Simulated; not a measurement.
# BiSn3, a composed functional: a self-consistent calculation at fixed positions

Program: an electronic-structure code (development build), plane waves with its own PAW datasets. The cell is a known structure type with other elements put in, then strained and with its atoms displaced. It was generated, and needn't be a real material.

## Input

Lengths are in Å, energies in eV and positions fractional. Keys for the starting density, mixing and convergence are left out.

```yaml
crystal:
  lattice:
    - [4.681285, 0.010169, 0.016176]
    - [0.010169, 4.776314, -0.022959]
    - [0.016176, -0.022959, 4.563284]
  atoms:
    - { symbol: Bi, position: [0.001069, 0.009299, 0.067681] }
    - { symbol: Sn, position: [0.016996, 0.382327, 0.455718] }
    - { symbol: Sn, position: [0.424929, 0.084319, 0.474916] }
    - { symbol: Sn, position: [0.462865, 0.463274, 0.942519] }
kpoints:
  mp_grid: { grid: [2, 2, 2], shift: [0, 0, 0] }
magnetization:
  spin_polarized: false
scf:
  occupations: { method: fermi_dirac }
hamiltonian:
  pseudopotentials: { kind: paw }
  xc:
    exchange: pbe
    correlation: pbe
    exx: { coeff: 0.218, omega: 0.136 }
basis:
  ecutwfc: 420
```

## Result

The hybrid ran on the mesh above. Its free energy and density were then corrected to a 4×4×4 mesh, by adding the change that a PBE run showed between the two meshes.

- Free energy: -30478.9713 eV per cell, -7619.7428 eV per atom (its zero depends on the PAW datasets)
- Valence electrons: 57
- k-points at the start of the run: 8
- Spin: not polarised

Electrons near each atom are the smooth valence density's integral over a sphere (radii in Å: Bi 1.40, Sn 1.40). The spheres may overlap, only waves up to 11 Å⁻¹ are summed, and the values aren't ionic charges.

| Atom | Electrons |
|---|---|
| Bi 1 | 13.04 |
| Sn 2 | 12.64 |
| Sn 3 | 12.57 |
| Sn 4 | 12.22 |

Long-wave Fourier components of the smooth valence density, as its integral over the cell times exp(-iG·r), in electrons:

| h k l | d, Å | Re | Im |
|---|---|---|---|
| 0 1 0 | 4.776 | 1.99 | -16.0 |
| 1 0 0 | 4.681 | 1.76 | -8.66 |
| 0 0 1 | 4.563 | -0.89 | -5.38 |
| 1 1 0 | 3.350 | 0.58 | -1.38 |
| 1 -1 0 | 3.336 | 6.95 | -0.35 |
| 0 1 -1 | 3.316 | 0.52 | 13.8 |
| 0 1 1 | 3.283 | -3.15 | 1.75 |
| 1 0 1 | 3.279 | -0.94 | -4.85 |
| 1 0 -1 | 3.256 | -0.55 | 10.5 |
| 1 -1 1 | 2.708 | 22.6 | 2.86 |
| 1 1 -1 | 2.703 | 28.1 | 4.21 |
| 1 1 1 | 2.698 | 23.0 | 8.68 |
| 1 -1 -1 | 2.678 | 20.9 | -0.50 |
| 0 2 0 | 2.388 | 15.3 | 3.00 |

This state isn't known to be the ground state.
